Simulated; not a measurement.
# Au3Sc, a composed functional: a self-consistent calculation at fixed positions

Program: an electronic-structure code (development build), plane waves with its own PAW datasets. The cell is a known structure type with other elements put in, at an estimated volume. It was generated, and needn't be a real material.

## Input

Lengths are in Å, energies in eV and positions fractional. Keys for the starting density, mixing and convergence are left out.

```yaml
crystal:
  lattice:
    - [4.201604, 0.0, 0.0]
    - [0.0, 4.201604, 0.0]
    - [0.0, 0.0, 4.201604]
  atoms:
    - { symbol: Au, position: [0.0, 0.5, 0.5] }
    - { symbol: Au, position: [0.5, 0.0, 0.5] }
    - { symbol: Au, position: [0.5, 0.5, 0.0] }
    - { symbol: Sc, position: [0.0, 0.0, 0.0] }
kpoints:
  mp_grid: { grid: [3, 3, 3], shift: [0, 0, 0] }
magnetization:
  spin_polarized: false
scf:
  occupations: { method: fermi_dirac, width: 0.0115 }
hamiltonian:
  pseudopotentials: { kind: paw }
  xc:
    exchange: pbe
    correlation: pbe
    exx: { coeff: 0.323, omega: 0.115 }
basis:
  ecutwfc: 420
```

## Result

The hybrid ran on the mesh above. Its free energy and density were then corrected to a 4×4×4 mesh, by adding the change that a PBE run showed between the two meshes.

- Free energy: -41597.5467 eV per cell, -10399.3867 eV per atom (its zero depends on the PAW datasets)
- Valence electrons: 68
- k-points at the start of the run: 4
- Spin: not polarised

Electrons near each atom are the smooth valence density's integral over a sphere (radii in Å: Au 1.40, Sc 1.40). The spheres may overlap, only waves up to 11 Å⁻¹ are summed, and the values aren't ionic charges.

| Atom | Electrons |
|---|---|
| Au 1 | 17.91 |
| Au 2 | 17.91 |
| Au 3 | 17.91 |
| Sc 4 | 9.28 |

Long-wave Fourier components of the smooth valence density, as the integral over the cell of the density times exp(-iG·r), in electrons:

| h k l | d, Å | Re | Im |
|---|---|---|---|
| 0 0 1 | 4.202 | -6.94 | 0.00 |
| 0 1 0 | 4.202 | -6.94 | 0.00 |
| 1 0 0 | 4.202 | -6.94 | 0.00 |
| 0 1 1 | 2.971 | -5.54 | 0.00 |
| 0 1 -1 | 2.971 | -5.54 | 0.00 |
| 1 0 1 | 2.971 | -5.54 | 0.00 |
| 1 0 -1 | 2.971 | -5.54 | 0.00 |
| 1 1 0 | 2.971 | -5.54 | 0.00 |
| 1 -1 0 | 2.971 | -5.54 | 0.00 |
| 1 1 1 | 2.426 | 33.0 | 0.00 |
| 1 1 -1 | 2.426 | 33.0 | 0.00 |
| 1 -1 1 | 2.426 | 33.0 | 0.00 |
| 1 -1 -1 | 2.426 | 33.0 | 0.00 |
| 0 0 2 | 2.101 | 27.2 | 0.00 |

This state isn't known to be the ground state.
